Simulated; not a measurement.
# Co2CrGa, BLYP: a self-consistent calculation at fixed positions

Program: an electronic-structure code (development build), plane waves with its own PAW datasets. The cell is strained, with displaced atoms. It was generated, and needn't be a real material.

## Input

Lengths are in Å, energies in eV and positions fractional. Keys for the starting density, mixing and convergence are left out.

```yaml
crystal:
  lattice:
    - [-0.068909, 2.900921, 2.816522]
    - [2.893504, -0.035479, 2.783092]
    - [2.970338, 2.944325, -0.112314]
  atoms:
    - { symbol: Co, position: [0.266953, 0.23675, 0.253452] }
    - { symbol: Co, position: [0.749047, 0.770206, 0.737521] }
    - { symbol: Cr, position: [0.994666, 0.024666, 0.977728] }
    - { symbol: Ga, position: [0.505381, 0.497539, 0.487953] }
kpoints:
  mp_grid: { grid: [5, 5, 5], shift: [0.5, 0.5, 0.0] }
magnetization:
  spin_polarized: false
scf:
  occupations: { method: gaussian, width: 0.1445 }
  lower_state_search: "off"
hamiltonian:
  pseudopotentials: { kind: paw }
  xc: blyp
basis:
  ecutwfc: 420
```

## Result

- Free energy: -17445.4591 eV per cell, -4361.3648 eV per atom (its zero depends on the PAW datasets)
- Energy extrapolated to zero smearing: -17445.4062 eV per cell
- Valence electrons: 61
- k-points at the start of the run: 63
- Spin: not polarised

Electrons near each atom are the smooth valence density's integral over a sphere (radii in Å: Co 1.39, Cr 1.40, Ga 1.40). The spheres may overlap, only waves up to 11 Å⁻¹ are summed, and the values aren't ionic charges.

| Atom | Electrons |
|---|---|
| Co 1 | 16.93 |
| Co 2 | 16.93 |
| Cr 3 | 13.56 |
| Ga 4 | 12.52 |

Long-wave Fourier components of the smooth valence density, as the integral over the cell of the density times exp(-iG·r), in electrons:

| h k l | d, Å | Re | Im |
|---|---|---|---|
| 0 0 1 | 3.462 | -0.99 | 0.65 |
| 1 0 0 | 3.393 | -1.09 | 0.75 |
| 0 1 0 | 3.342 | 3.10 | -1.77 |
| 1 1 1 | 3.286 | 0.44 | -0.36 |
| 0 1 1 | 2.963 | -6.78 | 0.53 |
| 1 0 1 | 2.939 | -6.77 | 2.55 |
| 1 1 0 | 2.853 | -6.71 | 0.51 |
| 1 0 -1 | 2.108 | 34.0 | -3.10 |
| 1 1 2 | 2.089 | 33.7 | 1.73 |
| 1 -1 0 | 2.085 | 33.4 | 0.38 |
| 0 1 -1 | 2.075 | 33.1 | -3.39 |
| 2 1 1 | 2.020 | 32.8 | -1.30 |
| 1 2 1 | 2.006 | 32.5 | -1.64 |
| 0 1 2 | 1.810 | -0.61 | -0.34 |

This state isn't known to be the ground state. Spin polarisation was switched off, and a magnetic state may lie much lower.
